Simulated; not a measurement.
# CdNSc3, r2SCAN: a self-consistent calculation at fixed positions

Program: an electronic-structure code (development build), plane waves with its own PAW datasets. The cell is a known structure type with other elements put in, at an estimated volume, with no exact symmetry. It was generated, and needn't be a real material.

## Input

Lengths are in Å, energies in eV and positions fractional. Keys for the starting density, mixing and convergence are left out.

```yaml
crystal:
  lattice:
    - [4.33852457, -0.00183977, -0.01042301]
    - [-0.00183977, 4.49446864, 0.06298119]
    - [-0.01042301, 0.06298119, 4.52188869]
  atoms:
    - { symbol: Cd, position: [0.996284, 0.986246, 0.001983] }
    - { symbol: "N", position: [0.480656, 0.476201, 0.517426] }
    - { symbol: Sc, position: [0.497479, 0.478669, 0.005722] }
    - { symbol: Sc, position: [0.995545, 0.493977, 0.500425] }
    - { symbol: Sc, position: [0.52754, 0.982475, 0.535176] }
kpoints:
  mp_grid: { grid: [4, 4, 4], shift: [0.5, 0.5, 0.5] }
magnetization:
  spin_polarized: false
scf:
  occupations: { method: fermi_dirac }
  lower_state_search: "off"
hamiltonian:
  pseudopotentials: { kind: paw }
  xc: r2scan
basis:
  ecutwfc: 500
```

## Result

- Free energy: -15080.1814 eV per cell, -3016.0363 eV per atom (its zero depends on the PAW datasets)
- Energy extrapolated to zero smearing: -15080.1524 eV per cell
- Valence electrons: 58
- k-points at the start of the run: 32
- Spin: not polarised

Electrons near each atom are the smooth valence density's integral over a sphere (radii in Å: Cd 1.40, N 1.02, Sc 1.40). The spheres may overlap, only waves up to 11 Å⁻¹ are summed, and the values aren't ionic charges.

| Atom | Electrons |
|---|---|
| Cd 1 | 18.96 |
| N 2 | 4.98 |
| Sc 3 | 9.60 |
| Sc 4 | 9.72 |
| Sc 5 | 9.62 |

Long-wave Fourier components of the smooth valence density, as its integral over the cell times exp(-iG·r), in electrons:

| h k l | d, Å | Re | Im |
|---|---|---|---|
| 0 0 1 | 4.521 | 4.31 | 1.81 |
| 0 1 0 | 4.493 | 4.12 | 0.29 |
| 1 0 0 | 4.338 | 4.24 | 1.36 |
| 0 1 1 | 3.232 | 11.2 | 1.50 |
| 0 1 -1 | 3.143 | 11.2 | -0.63 |
| 1 0 -1 | 3.138 | 10.9 | 1.12 |
| 1 0 1 | 3.123 | 10.4 | -2.29 |
| 1 -1 0 | 3.122 | 11.1 | 0.15 |
| 1 1 0 | 3.120 | 10.7 | 3.42 |
| 1 -1 -1 | 2.597 | 25.4 | -1.70 |
| 1 1 1 | 2.587 | 25.0 | 0.10 |
| 1 1 -1 | 2.549 | 24.9 | 2.52 |
| 1 -1 1 | 2.542 | 24.2 | -3.96 |
| 0 0 2 | 2.260 | 26.9 | -3.23 |

This state isn't known to be the ground state.
